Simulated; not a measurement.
# Pt2LaAl3, LDA with spin-orbit coupling: a self-consistent calculation at fixed positions

Program: an electronic-structure code (development build), plane waves with its own PAW datasets. The cell is a known structure type with other elements put in, then strained and with its atoms displaced. It was generated, and needn't be a real material.

## Input

Lengths are in Å, energies in eV and positions fractional. Keys for the starting density, mixing and convergence are left out.

```yaml
crystal:
  lattice:
    - [5.584764, -0.000326, 0.00417]
    - [-2.792665, 4.867335, 0.012976]
    - [0.0032, 0.013345, 4.300508]
  atoms:
    - { symbol: Pt, position: [0.283507, 0.592562, 0.016562] }
    - { symbol: Pt, position: [0.689964, 0.334064, 0.007345] }
    - { symbol: La, position: [0.133632, 0.076086, 0.994319] }
    - { symbol: Al, position: [0.580995, 0.035113, 0.529681] }
    - { symbol: Al, position: [0.521537, 0.492954, 0.460279] }
    - { symbol: Al, position: [0.964878, 0.469848, 0.475262] }
kpoints:
  mp_grid: { grid: [4, 4, 4], shift: [0.0, 0.0, 0.0] }
magnetization:
  noncollinear: true
  spin_orbit: true
scf:
  occupations: { method: fermi_dirac, width: 0.0314 }
hamiltonian:
  pseudopotentials: { kind: paw_fr }
  xc: lda
basis:
  ecutwfc: 420
```

## Result

- Free energy: -32179.5146 eV per cell, -5363.2524 eV per atom (its zero depends on the PAW datasets)
- Energy extrapolated to zero smearing: -32179.5101 eV per cell
- Valence electrons: 56
- k-points at the start of the run: 36
- Spin: spinor wavefunctions, with every site's spin moment under 0.01 μB

Electrons near each atom are the smooth valence density's integral over a sphere (radii in Å: Pt 1.40, La 1.40, Al 1.40). The spheres may overlap, only waves up to 11 Å⁻¹ are summed, and the values aren't ionic charges.

| Atom | Electrons |
|---|---|
| Pt 1 | 17.15 |
| Pt 2 | 17.28 |
| La 3 | 8.44 |
| Al 4 | 2.24 |
| Al 5 | 2.32 |
| Al 6 | 2.54 |

Long-wave Fourier components of the smooth valence density, as its integral over the cell times exp(-iG·r), in electrons:

| h k l | d, Å | Re | Im |
|---|---|---|---|
| 0 1 0 | 4.867 | -15.0 | -8.80 |
| 1 -1 0 | 4.844 | -9.27 | -0.28 |
| 1 0 0 | 4.844 | -5.18 | -4.67 |
| 0 0 1 | 4.300 | 30.4 | -2.20 |
| 0 1 1 | 3.233 | -10.5 | -3.57 |
| 1 0 1 | 3.223 | -3.71 | -3.99 |
| 1 -1 -1 | 3.219 | -7.08 | -0.76 |
| 1 -1 1 | 3.213 | -5.68 | 0.76 |
| 0 1 -1 | 3.213 | -11.0 | -7.26 |
| 1 0 -1 | 3.209 | -2.54 | -5.00 |
| 1 -2 0 | 2.806 | 21.5 | -6.89 |
| 1 1 0 | 2.805 | 17.9 | 2.35 |
| 2 -1 0 | 2.792 | 20.5 | -4.73 |
| 0 2 0 | 2.434 | 0.90 | -2.55 |

This state isn't known to be the ground state.
